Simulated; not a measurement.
# Sn2Cs3I12, r2SCAN: a self-consistent calculation at fixed positions

Program: an electronic-structure code (development build), plane waves with its own PAW datasets. The cell is a crystal's, with a point defect. It was generated, and needn't be a real material.

## Input

Lengths are in Å, energies in eV and positions fractional. Keys for the starting density, mixing and convergence are left out.

```yaml
crystal:
  lattice:
    - [-5.727215, 0.024431, 5.895707]
    - [5.877959, 0.008035, 6.046452]
    - [-0.016396, 11.739973, 0.032466]
  atoms:
    - { symbol: Sn, position: [0.952811, 0.007944, 0.97708] }
    - { symbol: Sn, position: [0.486254, 0.513566, 0.498553] }
    - { symbol: Cs, position: [0.008263, 0.504492, 0.269979] }
    - { symbol: Cs, position: [0.430095, 0.028041, 0.765366] }
    - { symbol: Cs, position: [0.556779, 0.014475, 0.207938] }
    - { symbol: I, position: [0.210507, 0.700188, 0.486611] }
    - { symbol: I, position: [0.738806, 0.216416, 0.956362] }
    - { symbol: I, position: [0.026175, 0.960857, 0.237704] }
    - { symbol: I, position: [0.48155, 0.479158, 0.758191] }
    - { symbol: I, position: [0.239923, 0.841775, 0.993757] }
    - { symbol: I, position: [0.706985, 0.246384, 0.493602] }
    - { symbol: I, position: [0.992108, 0.014749, 0.749552] }
    - { symbol: I, position: [0.475233, 0.499825, 0.21613] }
    - { symbol: I, position: [0.225532, 0.250777, 0.027464] }
    - { symbol: I, position: [0.786947, 0.713583, 0.489421] }
    - { symbol: I, position: [0.259666, 0.218144, 0.501144] }
    - { symbol: I, position: [0.733357, 0.734798, 0.019361] }
kpoints:
  mp_grid: { grid: [3, 2, 2], shift: [0.0, 0.0, 0.5] }
magnetization:
  spin_polarized: false
scf:
  occupations: { method: fermi_dirac }
  lower_state_search: "off"
hamiltonian:
  pseudopotentials: { kind: paw }
  xc: r2scan
basis:
  ecutwfc: 500
```

## Result

- Free energy: -119482.8705 eV per cell, -7028.4041 eV per atom (its zero depends on the PAW datasets)
- Energy extrapolated to zero smearing: -119482.7191 eV per cell
- Valence electrons: 259
- k-points at the start of the run: 6
- Spin: not polarised

Electrons near each atom are the smooth valence density's integral over a sphere (radii in Å: Sn 1.40, Cs 1.40, I 1.40). The spheres may overlap, only waves up to 11 Å⁻¹ are summed, and the values aren't ionic charges.

| Atom | Electrons |
|---|---|
| Sn 1 | 12.25 |
| Sn 2 | 11.95 |
| Cs 3 | 6.69 |
| Cs 4 | 6.69 |
| Cs 5 | 6.69 |
| I 6 | 15.09 |
| I 7 | 15.22 |
| I 8 | 15.08 |
| I 9 | 15.04 |
| I 10 | 15.13 |
| I 11 | 15.06 |
| I 12 | 15.14 |
| I 13 | 15.05 |
| I 14 | 15.07 |
| I 15 | 15.05 |
| I 16 | 15.06 |
| I 17 | 15.07 |

Long-wave Fourier components of the smooth valence density, as its integral over the cell times exp(-iG·r), in electrons:

| h k l | d, Å | Re | Im |
|---|---|---|---|
| 0 0 1 | 11.740 | 6.38 | -8.40 |
| 0 1 0 | 8.429 | 12.3 | -4.24 |
| 1 0 0 | 8.216 | -3.71 | -4.87 |
| 0 1 1 | 6.853 | 51.5 | 8.80 |
| 0 1 -1 | 6.841 | 26.7 | -13.3 |
| 1 0 1 | 6.750 | 12.9 | -1.81 |
| 1 0 -1 | 6.713 | 19.1 | 10.2 |
| 1 1 0 | 5.970 | 57.4 | 12.8 |
| 0 0 2 | 5.870 | 60.3 | 1.86 |
| 1 -1 0 | 5.801 | 62.7 | -14.7 |
| 1 1 1 | 5.333 | 7.50 | 0.75 |
| 1 1 -1 | 5.309 | -0.46 | -28.1 |
| 1 -1 1 | 5.207 | 6.26 | 12.3 |
| 1 -1 -1 | 5.195 | 8.21 | 8.05 |

This state isn't known to be the ground state.
